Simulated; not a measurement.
# Ag6La5Ge6, a composed functional: a self-consistent calculation at fixed positions

Program: an electronic-structure code (development build), plane waves with its own PAW datasets. The cell is a crystal's, with a point defect. It was generated, and needn't be a real material.

## Input

Lengths are in Å, energies in eV and positions fractional. Keys for the starting density, mixing and convergence are left out.

```yaml
crystal:
  lattice:
    - [3.694726, 6.374622, -0.034816]
    - [-3.856081, 6.444012, 4.381816]
    - [3.73775, -6.42323, 4.251295]
  atoms:
    - { symbol: Ag, position: [0.342204, 0.393743, 0.077237] }
    - { symbol: Ag, position: [0.342524, 0.917804, 0.572927] }
    - { symbol: Ag, position: [0.695388, 0.080148, 0.42175] }
    - { symbol: Ag, position: [0.656654, 0.580059, 0.907808] }
    - { symbol: Ag, position: [0.000859, 0.985572, 0.002466] }
    - { symbol: Ag, position: [0.00062, 0.498818, 0.491891] }
    - { symbol: La, position: [0.56419, 0.727559, 0.296083] }
    - { symbol: La, position: [0.591587, 0.17417, 0.789076] }
    - { symbol: La, position: [0.404626, 0.500647, 0.495036] }
    - { symbol: La, position: [0.998728, 0.802152, 0.211897] }
    - { symbol: La, position: [0.983664, 0.292212, 0.700106] }
    - { symbol: Ge, position: [0.276681, 0.1091, 0.371112] }
    - { symbol: Ge, position: [0.259074, 0.624674, 0.876277] }
    - { symbol: Ge, position: [0.765379, 0.252254, 0.257451] }
    - { symbol: Ge, position: [0.775486, 0.741948, 0.7737] }
    - { symbol: Ge, position: [0.988872, 0.378015, 0.128518] }
    - { symbol: Ge, position: [0.989383, 0.886275, 0.631573] }
kpoints:
  mp_grid: { grid: [3, 3, 3], shift: [0.0, 0.0, 0.0] }
magnetization:
  spin_polarized: false
scf:
  occupations: { method: tetrahedron }
  lower_state_search: "off"
hamiltonian:
  pseudopotentials: { kind: paw }
  xc: { exchange: { b88: 0.3, rpw86: 0.7 }, correlation: lyp }
basis:
  ecutwfc: 420
```

## Result

- Free energy: -103133.1583 eV per cell, -6066.6564 eV per atom (its zero depends on the PAW datasets)
- Valence electrons: 253
- k-points at the start of the run: 14
- Spin: not polarised

Electrons near each atom are the smooth valence density's integral over a sphere (radii in Å: Ag 1.40, La 1.40, Ge 1.40). The spheres may overlap, only waves up to 11 Å⁻¹ are summed, and the values aren't ionic charges.

| Atom | Electrons |
|---|---|
| Ag 1 | 18.13 |
| Ag 2 | 18.26 |
| Ag 3 | 18.27 |
| Ag 4 | 18.20 |
| Ag 5 | 18.15 |
| Ag 6 | 18.17 |
| La 7 | 8.29 |
| La 8 | 8.26 |
| La 9 | 8.21 |
| La 10 | 8.26 |
| La 11 | 8.26 |
| Ge 12 | 12.88 |
| Ge 13 | 12.85 |
| Ge 14 | 12.87 |
| Ge 15 | 12.87 |
| Ge 16 | 12.83 |
| Ge 17 | 12.86 |

Long-wave Fourier components of the smooth valence density, as the integral over the cell of the density times exp(-iG·r), in electrons:

| h k l | d, Å | Re | Im |
|---|---|---|---|
| 0 1 0 | 7.280 | -3.65 | 0.47 |
| 0 0 1 | 7.110 | -9.02 | -0.88 |
| 0 1 -1 | 6.510 | 4.09 | 3.41 |
| 1 0 0 | 6.421 | 21.0 | 7.36 |
| 1 1 -1 | 6.404 | 21.8 | 5.96 |
| 1 0 -1 | 5.630 | 7.64 | 3.97 |
| 1 1 0 | 5.578 | 8.24 | 5.11 |
| 0 1 1 | 4.315 | -67.4 | 0.01 |
| 1 -1 0 | 4.299 | 3.84 | 3.08 |
| 1 2 -1 | 4.266 | 8.04 | 13.0 |
| 1 1 -2 | 4.218 | 4.85 | 6.16 |
| 1 0 1 | 4.206 | 1.71 | 1.51 |
| 0 2 -1 | 3.918 | -19.1 | 0.80 |
| 0 1 -2 | 3.838 | 2.66 | 2.45 |

This state isn't known to be the ground state.
